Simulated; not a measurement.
# Ru2Hf2, PBE +U: a self-consistent calculation at fixed positions

Program: an electronic-structure code (development build), plane waves with its own PAW datasets. The cell is strained, with displaced atoms. It was generated, and needn't be a real material.

## Input

Lengths are in Å, energies in eV and positions fractional. Keys for the starting density, mixing and convergence are left out.

```yaml
crystal:
  lattice:
    - [6.510016, -0.010543, -0.01851]
    - [-0.005271, 3.26251, 0.007047]
    - [-0.009255, 0.007047, 3.258444]
  atoms:
    - { symbol: Ru, position: [0.248854, 0.478628, 0.489623] }
    - { symbol: Ru, position: [0.721932, 0.5108, 0.531904] }
    - { symbol: Hf, position: [0.999024, 0.999356, 0.991864] }
    - { symbol: Hf, position: [0.497656, 0.024189, 0.942466] }
kpoints:
  mp_grid: { grid: [3, 6, 6], shift: [0.5, 0.5, 0.5] }
magnetization:
  spin_polarized: false
scf:
  occupations: { method: gaussian, width: 0.0152 }
  lower_state_search: "off"
hamiltonian:
  pseudopotentials: { kind: paw }
  xc: pbe
  hubbard:
    projectors: all-electron-ortho-atomic
    sites: [{ species: Hf, l: d, u_eff: 1.99 }]
basis:
  ecutwfc: 420
```

## Result

- Free energy: -43198.6878 eV per cell, -10799.6719 eV per atom (its zero depends on the PAW datasets)
- Energy extrapolated to zero smearing: -43198.6878 eV per cell
- Valence electrons: 84
- k-points at the start of the run: 54
- Spin: not polarised

Electrons near each atom are the smooth valence density's integral over a sphere (radii in Å: Ru 1.40, Hf 1.40). The spheres may overlap, only waves up to 11 Å⁻¹ are summed, and the values aren't ionic charges.

| Atom | Electrons |
|---|---|
| Ru 1 | 15.31 |
| Ru 2 | 15.34 |
| Hf 3 | 23.98 |
| Hf 4 | 24.23 |

Eigenvalues of the Hubbard occupation matrices (for one spin):

- Hf 3 5d: 0.23 0.24 0.30 0.31 0.33
- Hf 4 5d: 0.25 0.26 0.30 0.32 0.33

Long-wave Fourier components of the smooth valence density, as its integral over the cell times exp(-iG·r), in electrons:

| h k l | d, Å | Re | Im |
|---|---|---|---|
| 1 0 0 | 6.510 | -2.43 | -0.42 |
| 0 1 0 | 3.263 | 15.6 | -3.42 |
| 0 0 1 | 3.258 | 14.7 | 8.87 |
| 2 0 0 | 3.255 | 16.3 | -3.03 |
| 1 -1 0 | 2.921 | 3.70 | -2.60 |
| 1 0 -1 | 2.920 | 5.02 | 5.70 |
| 1 1 0 | 2.913 | -0.21 | 2.46 |
| 1 0 1 | 2.907 | 0.18 | -5.32 |
| 0 1 1 | 2.311 | 41.8 | 3.23 |
| 2 0 -1 | 2.309 | 40.6 | -1.72 |
| 2 -1 0 | 2.308 | 41.6 | 4.73 |
| 2 1 0 | 2.301 | 41.8 | 1.58 |
| 0 1 -1 | 2.300 | 40.4 | -6.11 |
| 2 0 1 | 2.296 | 41.1 | 7.88 |

This state isn't known to be the ground state.
